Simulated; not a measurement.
# YbMn2Sb2, PBE +U: a self-consistent calculation at fixed positions

Program: an electronic-structure code (development build), plane waves with its own PAW datasets. The cell is strained, with displaced atoms. It was generated, and needn't be a real material.

## Input

Lengths are in Å, energies in eV and positions fractional. Keys for the starting density, mixing and convergence are left out.

```yaml
crystal:
  lattice:
    - [4.555709, 0.010949, 0.051162]
    - [-2.268372, 4.02145, -0.029531]
    - [0.084165, -0.007502, 7.536432]
  atoms:
    - { symbol: Yb, position: [0.982781, 0.965988, 0.979051] }
    - { symbol: Mn, position: [0.33521, 0.675534, 0.636939] }
    - { symbol: Mn, position: [0.61697, 0.270498, 0.389221] }
    - { symbol: Sb, position: [0.327457, 0.641302, 0.270622] }
    - { symbol: Sb, position: [0.654527, 0.363311, 0.719238] }
kpoints:
  mp_grid: { grid: [5, 5, 3], shift: [0.5, 0.0, 0.5] }
magnetization:
  spin_polarized: true
scf:
  occupations: { method: fermi_dirac }
hamiltonian:
  pseudopotentials: { kind: paw }
  xc: pbe
  hubbard:
    projectors: all-electron-ortho-atomic
    sites:
      - { species: Mn, l: d, u_eff: 4.51 }
      - { species: Yb, l: f, u_eff: 6.8 }
basis:
  ecutwfc: 420
```

## Result

- Free energy: -34559.6702 eV per cell, -6911.9340 eV per atom (its zero depends on the PAW datasets)
- Energy extrapolated to zero smearing: -34559.6678 eV per cell
- Valence electrons: 84
- k-points at the start of the run: 38
- Spin: collinear
- Total spin moment of the cell: about 0.0 μB

Electrons near each atom are the smooth valence density's integral over a sphere (radii in Å: Yb 1.40, Mn 1.40, Sb 1.40). The spheres may overlap, only waves up to 11 Å⁻¹ are summed, and the values aren't ionic charges. The spin moments are the program's own, from other spheres that don't overlap.

| Atom | Electrons | Spin moment, μB |
|---|---|---|
| Yb 1 | 22.01 | 0.00 |
| Mn 2 | 13.99 | -4.33 |
| Mn 3 | 14.01 | 4.29 |
| Sb 4 | 13.28 | -0.02 |
| Sb 5 | 13.43 | 0.01 |

Long-wave Fourier components of the smooth valence density, as its integral over the cell times exp(-iG·r), in electrons:

| h k l | d, Å | Re | Im |
|---|---|---|---|
| 0 0 1 | 7.535 | -2.13 | 4.35 |
| 0 1 0 | 4.027 | -2.46 | 3.07 |
| 1 0 0 | 3.973 | -7.29 | -0.81 |
| 1 -1 0 | 3.957 | -1.32 | -2.26 |
| 0 0 2 | 3.768 | -1.81 | 3.51 |
| 0 1 -1 | 3.555 | 23.8 | 7.05 |
| 0 1 1 | 3.549 | 24.1 | 5.47 |
| 1 0 1 | 3.542 | 24.4 | 4.42 |
| 1 -1 1 | 3.533 | 33.6 | 2.96 |
| 1 0 -1 | 3.488 | 34.4 | -0.42 |
| 1 -1 -1 | 3.474 | 21.4 | -3.52 |
| 1 0 2 | 2.759 | 11.9 | 7.45 |
| 1 -1 2 | 2.757 | 31.4 | -0.41 |
| 0 1 -2 | 2.754 | 12.1 | -8.04 |

This state isn't known to be the ground state.
